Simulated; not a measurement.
# W8Al8B8, r2SCAN: a self-consistent calculation at fixed positions

Program: an electronic-structure code (development build), plane waves with its own PAW datasets. The cell is strained, with displaced atoms. It was generated, and needn't be a real material.

## Input

Lengths are in Å, energies in eV and positions fractional. Keys for the starting density, mixing and convergence are left out.

```yaml
crystal:
  lattice:
    - [6.477475, 0.029814, 0.000134]
    - [1.586995, -7.029345, 0.01454]
    - [-0.00013, 0.012944, -6.317048]
  atoms:
    - { symbol: W, position: [0.442755, 0.185643, 0.37192] }
    - { symbol: W, position: [0.457983, 0.186384, 0.879343] }
    - { symbol: W, position: [0.958529, 0.186154, 0.373656] }
    - { symbol: W, position: [0.949635, 0.185528, 0.87358] }
    - { symbol: W, position: [0.040429, 0.821131, 0.127758] }
    - { symbol: W, position: [0.048343, 0.819204, 0.625744] }
    - { symbol: W, position: [0.531756, 0.821545, 0.132029] }
    - { symbol: W, position: [0.54537, 0.827811, 0.624938] }
    - { symbol: Al, position: [0.148082, 0.398326, 0.131826] }
    - { symbol: Al, position: [0.149436, 0.399322, 0.623162] }
    - { symbol: Al, position: [0.657952, 0.405506, 0.124849] }
    - { symbol: Al, position: [0.647082, 0.402652, 0.621674] }
    - { symbol: Al, position: [0.363342, 0.589796, 0.371827] }
    - { symbol: Al, position: [0.338883, 0.60804, 0.859331] }
    - { symbol: Al, position: [0.854578, 0.596812, 0.384533] }
    - { symbol: Al, position: [0.849988, 0.601927, 0.88189] }
    - { symbol: B, position: [0.209596, 0.071081, 0.129226] }
    - { symbol: B, position: [0.236915, 0.067173, 0.619158] }
    - { symbol: B, position: [0.723843, 0.079186, 0.126929] }
    - { symbol: B, position: [0.730971, 0.066851, 0.629554] }
    - { symbol: B, position: [0.271701, 0.932483, 0.359279] }
    - { symbol: B, position: [0.278192, 0.920522, 0.889894] }
    - { symbol: B, position: [0.765812, 0.926362, 0.392466] }
    - { symbol: B, position: [0.759517, 0.934839, 0.884721] }
kpoints:
  mp_grid: { grid: [3, 3, 3], shift: [0.5, 0.0, 0.0] }
magnetization:
  spin_polarized: false
scf:
  occupations: { method: cold, width: 0.0446 }
  lower_state_search: "off"
hamiltonian:
  pseudopotentials: { kind: paw }
  xc: r2scan
basis:
  ecutwfc: 500
```

## Result

- Free energy: -88760.6566 eV per cell, -3698.3607 eV per atom (its zero depends on the PAW datasets)
- Energy extrapolated to zero smearing: -88760.6563 eV per cell
- Valence electrons: 160
- k-points at the start of the run: 14
- Spin: not polarised

Electrons near each atom are the smooth valence density's integral over a sphere (radii in Å: W 1.40, Al 1.40, B 1.15). The spheres may overlap, only waves up to 11 Å⁻¹ are summed, and the values aren't ionic charges.

| Atom | Electrons |
|---|---|
| W 1 | 12.69 |
| W 2 | 12.63 |
| W 3 | 12.70 |
| W 4 | 12.64 |
| W 5 | 12.67 |
| W 6 | 12.64 |
| W 7 | 12.72 |
| W 8 | 12.72 |
| Al 9 | 2.56 |
| Al 10 | 2.56 |
| Al 11 | 2.53 |
| Al 12 | 2.51 |
| Al 13 | 2.51 |
| Al 14 | 2.55 |
| Al 15 | 2.52 |
| Al 16 | 2.48 |
| B 17 | 3.34 |
| B 18 | 3.14 |
| B 19 | 3.15 |
| B 20 | 3.24 |
| B 21 | 3.31 |
| B 22 | 3.18 |
| B 23 | 3.18 |
| B 24 | 3.21 |

Long-wave Fourier components of the smooth valence density, as its integral over the cell times exp(-iG·r), in electrons:

| h k l | d, Å | Re | Im |
|---|---|---|---|
| 0 1 0 | 7.037 | 44.7 | -1.05 |
| 1 0 0 | 6.325 | -0.17 | -1.27 |
| 0 0 1 | 6.317 | -0.18 | -1.19 |
| 1 1 0 | 5.308 | -0.29 | -0.72 |
| 0 1 -1 | 4.710 | 0.26 | -0.22 |
| 0 1 1 | 4.691 | -0.14 | -0.73 |
| 1 0 1 | 4.471 | -2.02 | 0.53 |
| 1 0 -1 | 4.468 | 1.41 | 0.54 |
| 1 -1 0 | 4.268 | -1.15 | -0.05 |
| 1 1 -1 | 4.068 | 3.35 | -0.16 |
| 1 1 1 | 4.059 | -0.09 | 0.98 |
| 1 -1 1 | 3.542 | -1.94 | -1.65 |
| 1 -1 -1 | 3.532 | -0.66 | 0.77 |
| 0 2 0 | 3.518 | -34.6 | 2.43 |

This state isn't known to be the ground state.
